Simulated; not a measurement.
# Pt2CdSr2, PBE0: a self-consistent calculation at fixed positions

Program: an electronic-structure code (development build), plane waves with its own PAW datasets. The cell is strained, with displaced atoms. It was generated, and needn't be a real material.

## Input

Lengths are in Å, energies in eV and positions fractional. Keys for the starting density, mixing and convergence are left out.

```yaml
crystal:
  lattice:
    - [-2.25913, 2.932639, 4.530418]
    - [4.505819, 0.002177, -0.007581]
    - [2.261964, 2.920933, -4.52145]
  atoms:
    - { symbol: Pt, position: [0.751247, 0.491213, 0.742124] }
    - { symbol: Pt, position: [0.338363, 0.481415, 0.329118] }
    - { symbol: Cd, position: [0.99476, 0.978816, 0.005333] }
    - { symbol: Sr, position: [0.673696, 0.273077, 0.240903] }
    - { symbol: Sr, position: [0.257345, 0.828105, 0.638058] }
kpoints:
  mp_grid: { grid: [2, 3, 2], shift: [0, 0, 0] }
magnetization:
  spin_polarized: false
scf:
  occupations: { method: fermi_dirac }
hamiltonian:
  pseudopotentials: { kind: paw }
  xc: pbe0
basis:
  ecutwfc: 420
```

## Result

The hybrid ran on the mesh above. Its free energy and density were then corrected to a 4×5×4 mesh, by adding the change that a PBE run showed between the two meshes.

- Free energy: -40398.0440 eV per cell, -8079.6088 eV per atom (its zero depends on the PAW datasets)
- Valence electrons: 76
- k-points at the start of the run: 8
- Spin: not polarised

Electrons near each atom are the smooth valence density's integral over a sphere (radii in Å: Pt 1.40, Cd 1.40, Sr 1.40). The spheres may overlap, only waves up to 11 Å⁻¹ are summed, and the values aren't ionic charges.

| Atom | Electrons |
|---|---|
| Pt 1 | 17.17 |
| Pt 2 | 17.16 |
| Cd 3 | 18.88 |
| Sr 4 | 8.13 |
| Sr 5 | 8.14 |

Long-wave Fourier components of the smooth valence density, as its integral over the cell times exp(-iG·r), in electrons:

| h k l | d, Å | Re | Im |
|---|---|---|---|
| 1 0 0 | 4.921 | 5.65 | 2.03 |
| 0 0 1 | 4.907 | 4.97 | -0.42 |
| 1 0 -1 | 4.522 | 34.3 | 1.28 |
| 1 -1 -1 | 4.038 | -6.29 | 3.65 |
| 0 1 0 | 4.028 | -9.35 | -0.92 |
| 0 1 1 | 3.572 | 9.75 | 0.01 |
| 1 -1 0 | 3.569 | 12.3 | -9.80 |
| 1 0 1 | 2.927 | 4.87 | 13.8 |
| 2 -1 -1 | 2.808 | 24.6 | -0.56 |
| 1 -1 -2 | 2.804 | 23.8 | -1.50 |
| 1 1 0 | 2.802 | 25.1 | 0.49 |
| 0 1 -1 | 2.795 | 24.2 | -0.79 |
| 2 0 -1 | 2.683 | 13.4 | 3.27 |
| 1 0 -2 | 2.677 | 12.6 | -2.82 |

This state isn't known to be the ground state.
